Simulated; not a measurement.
# Ca4As2, PBE: a self-consistent calculation at fixed positions

Program: an electronic-structure code (development build), plane waves with its own PAW datasets. The cell is strained, with displaced atoms. It was generated, and needn't be a real material.

## Input

Lengths are in Å, energies in eV and positions fractional. Keys for the starting density, mixing and convergence are left out.

```yaml
crystal:
  lattice:
    - [-0.010734, 4.677623, 0.047027]
    - [4.751254, -0.010734, -0.071675]
    - [2.490698, 2.254422, -8.009707]
  atoms:
    - { symbol: Ca, position: [0.446133, 0.981585, 0.066344] }
    - { symbol: Ca, position: [0.964561, 0.428901, 0.015332] }
    - { symbol: Ca, position: [0.290818, 0.324991, 0.336933] }
    - { symbol: Ca, position: [0.642288, 0.642572, 0.683863] }
    - { symbol: As, position: [0.147147, 0.179454, 0.681697] }
    - { symbol: As, position: [0.922042, 0.836311, 0.277335] }
kpoints:
  mp_grid: { grid: [4, 4, 3], shift: [0.5, 0.0, 0.0] }
magnetization:
  spin_polarized: false
scf:
  occupations: { method: gaussian, width: 0.2975 }
  lower_state_search: "off"
hamiltonian:
  pseudopotentials: { kind: paw }
  xc: pbe
basis:
  ecutwfc: 420
```

## Result

- Free energy: -16983.6931 eV per cell, -2830.6155 eV per atom (its zero depends on the PAW datasets)
- Energy extrapolated to zero smearing: -16983.6748 eV per cell
- Valence electrons: 70
- k-points at the start of the run: 24
- Spin: not polarised

Electrons near each atom are the smooth valence density's integral over a sphere (radii in Å: Ca 1.40, As 1.40). The spheres may overlap, only waves up to 11 Å⁻¹ are summed, and the values aren't ionic charges.

| Atom | Electrons |
|---|---|
| Ca 1 | 8.60 |
| Ca 2 | 8.47 |
| Ca 3 | 8.48 |
| Ca 4 | 8.32 |
| As 5 | 13.95 |
| As 6 | 14.12 |

Long-wave Fourier components of the smooth valence density, as its integral over the cell times exp(-iG·r), in electrons:

| h k l | d, Å | Re | Im |
|---|---|---|---|
| 0 0 1 | 7.994 | 0.57 | -4.98 |
| 0 1 1 | 4.591 | 10.4 | -3.57 |
| 0 1 0 | 4.516 | 4.51 | -3.77 |
| 1 0 0 | 4.513 | 12.3 | -6.42 |
| 1 0 1 | 4.465 | 1.19 | -0.62 |
| 0 0 2 | 3.997 | -15.3 | -10.5 |
| 0 1 2 | 3.600 | -8.43 | -10.3 |
| 1 0 -1 | 3.550 | -4.33 | 7.52 |
| 0 1 -1 | 3.494 | -9.27 | 5.89 |
| 1 0 2 | 3.481 | -9.16 | 3.29 |
| 1 -1 0 | 3.339 | 20.2 | -2.06 |
| 1 1 1 | 3.326 | 22.0 | -3.53 |
| 1 -1 -1 | 3.121 | -15.1 | -4.14 |
| 1 1 2 | 3.078 | -22.7 | -1.40 |

This state isn't known to be the ground state.
